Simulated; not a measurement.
# Te2Yb2, PBE: a self-consistent calculation at fixed positions

Program: an electronic-structure code (development build), plane waves with its own PAW datasets. The cell matches entry 1539725 of the Crystallography Open Database, at 0.979 times its volume per atom.

## Input

Lengths are in Å, energies in eV and positions fractional. Keys for the starting density, mixing and convergence are left out.

```yaml
crystal:
  lattice:
    - [0.0, 3.15824578, 3.15824578]
    - [6.31649155, 0.0, 6.31649155]
    - [3.15824578, 3.15824578, 0.0]
  atoms:
    - { symbol: Te, position: [0.0, 0.0, 0.0] }
    - { symbol: Te, position: [0.0, 0.5, 0.0] }
    - { symbol: Yb, position: [0.5, 0.25, 0.5] }
    - { symbol: Yb, position: [0.5, 0.75, 0.5] }
kpoints:
  mp_grid: { grid: [5, 3, 5], shift: [0.0, 0.0, 0.0] }
magnetization:
  spin_polarized: true
scf:
  occupations: { method: fermi_dirac }
hamiltonian:
  pseudopotentials: { kind: paw }
  xc: pbe
basis:
  ecutwfc: 420
```

## Result

- Free energy: -41556.1082 eV per cell, -10389.0271 eV per atom (its zero depends on the PAW datasets)
- Energy extrapolated to zero smearing: -41556.0466 eV per cell
- Valence electrons: 80
- k-points at the start of the run: 24
- Spin: collinear, with every site's spin moment under 0.01 μB

Electrons near each atom are the smooth valence density's integral over a sphere (radii in Å: Te 1.40, Yb 1.40). The spheres may overlap, only waves up to 11 Å⁻¹ are summed, and the values aren't ionic charges.

| Atom | Electrons |
|---|---|
| Te 1 | 14.26 |
| Te 2 | 14.26 |
| Yb 3 | 22.01 |
| Yb 4 | 22.01 |

Long-wave Fourier components of the smooth valence density, as its integral over the cell times exp(-iG·r), in electrons:

| h k l | d, Å | Re | Im |
|---|---|---|---|
| 1 0 0 | 3.647 | -14.4 | 0.00 |
| 0 0 1 | 3.647 | -14.4 | 0.00 |
| 1 2 1 | 3.647 | -14.4 | 0.00 |
| 0 2 0 | 3.647 | -14.4 | 0.00 |
| 1 0 1 | 3.158 | 53.6 | 0.00 |
| 0 2 1 | 3.158 | 53.6 | 0.00 |
| 1 2 0 | 3.158 | 53.6 | 0.00 |
| 2 2 1 | 2.233 | 40.4 | 0.00 |
| 1 0 -1 | 2.233 | 40.4 | 0.00 |
| 1 2 2 | 2.233 | 40.4 | 0.00 |
| 1 -2 0 | 2.233 | 40.4 | 0.00 |
| 0 2 -1 | 2.233 | 40.4 | 0.00 |
| 1 4 1 | 2.233 | 40.4 | 0.00 |
| 2 2 2 | 1.905 | -11.7 | 0.00 |

This state isn't known to be the ground state.
